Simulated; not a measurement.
# NiZrF6, r2SCAN: a self-consistent calculation at fixed positions

Program: an electronic-structure code (development build), plane waves with its own PAW datasets. The cell is a known structure type with other elements put in, at an estimated volume. It was generated, and needn't be a real material.

## Input

Lengths are in Å, energies in eV and positions fractional. Keys for the starting density, mixing and convergence are left out.

```yaml
crystal:
  lattice:
    - [5.458402, 0.0, 0.0]
    - [-2.729201, 4.72712, 0.0]
    - [-2.729201, 1.575707, 4.654192]
  atoms:
    - { symbol: Ni, position: [0.0, 0.0, 0.0] }
    - { symbol: Zr, position: [0.5, 0.5, 0.5] }
    - { symbol: F, position: [0.168, 0.249, 0.252] }
    - { symbol: F, position: [0.751, 0.667, 0.252] }
    - { symbol: F, position: [0.333, 0.832, 0.252] }
    - { symbol: F, position: [0.832, 0.751, 0.748] }
    - { symbol: F, position: [0.249, 0.333, 0.748] }
    - { symbol: F, position: [0.667, 0.168, 0.748] }
kpoints:
  mp_grid: { grid: [4, 4, 4], shift: [0.0, 0.0, 0.5] }
magnetization:
  spin_polarized: false
scf:
  occupations: { method: fermi_dirac, width: 0.0132 }
  lower_state_search: "off"
hamiltonian:
  pseudopotentials: { kind: paw }
  xc: r2scan
basis:
  ecutwfc: 500
```

## Result

- Free energy: -14906.0652 eV per cell, -1863.2581 eV per atom (its zero depends on the PAW datasets)
- Energy extrapolated to zero smearing: -14906.0610 eV per cell
- Valence electrons: 72
- k-points at the start of the run: 12
- Spin: not polarised

Electrons near each atom are the smooth valence density's integral over a sphere (radii in Å: Ni 1.38, Zr 1.40, F 0.96). The spheres may overlap, only waves up to 11 Å⁻¹ are summed, and the values aren't ionic charges.

| Atom | Electrons |
|---|---|
| Ni 1 | 17.52 |
| Zr 2 | 10.45 |
| F 3 | 6.77 |
| F 4 | 6.77 |
| F 5 | 6.77 |
| F 6 | 6.77 |
| F 7 | 6.77 |
| F 8 | 6.77 |

Long-wave Fourier components of the smooth valence density, as its integral over the cell times exp(-iG·r), in electrons:

| h k l | d, Å | Re | Im |
|---|---|---|---|
| 0 0 1 | 4.654 | 6.81 | 0.00 |
| 0 1 0 | 4.478 | 7.34 | 0.00 |
| 1 0 0 | 4.478 | 7.34 | 0.00 |
| 1 -1 -1 | 4.478 | 7.34 | 0.00 |
| 0 1 1 | 3.914 | 31.1 | 0.00 |
| 1 -1 0 | 3.914 | 31.1 | 0.00 |
| 1 0 -1 | 3.914 | 31.1 | 0.00 |
| 0 1 -1 | 2.808 | 10.5 | 0.00 |
| 1 0 1 | 2.808 | 10.5 | 0.00 |
| 1 -1 -2 | 2.808 | 10.5 | 0.00 |
| 1 1 0 | 2.729 | 5.24 | 0.00 |
| 1 -2 -1 | 2.729 | 5.24 | 0.00 |
| 2 -1 -1 | 2.729 | 5.24 | 0.00 |
| 0 1 2 | 2.404 | 7.40 | 0.00 |

This state isn't known to be the ground state.
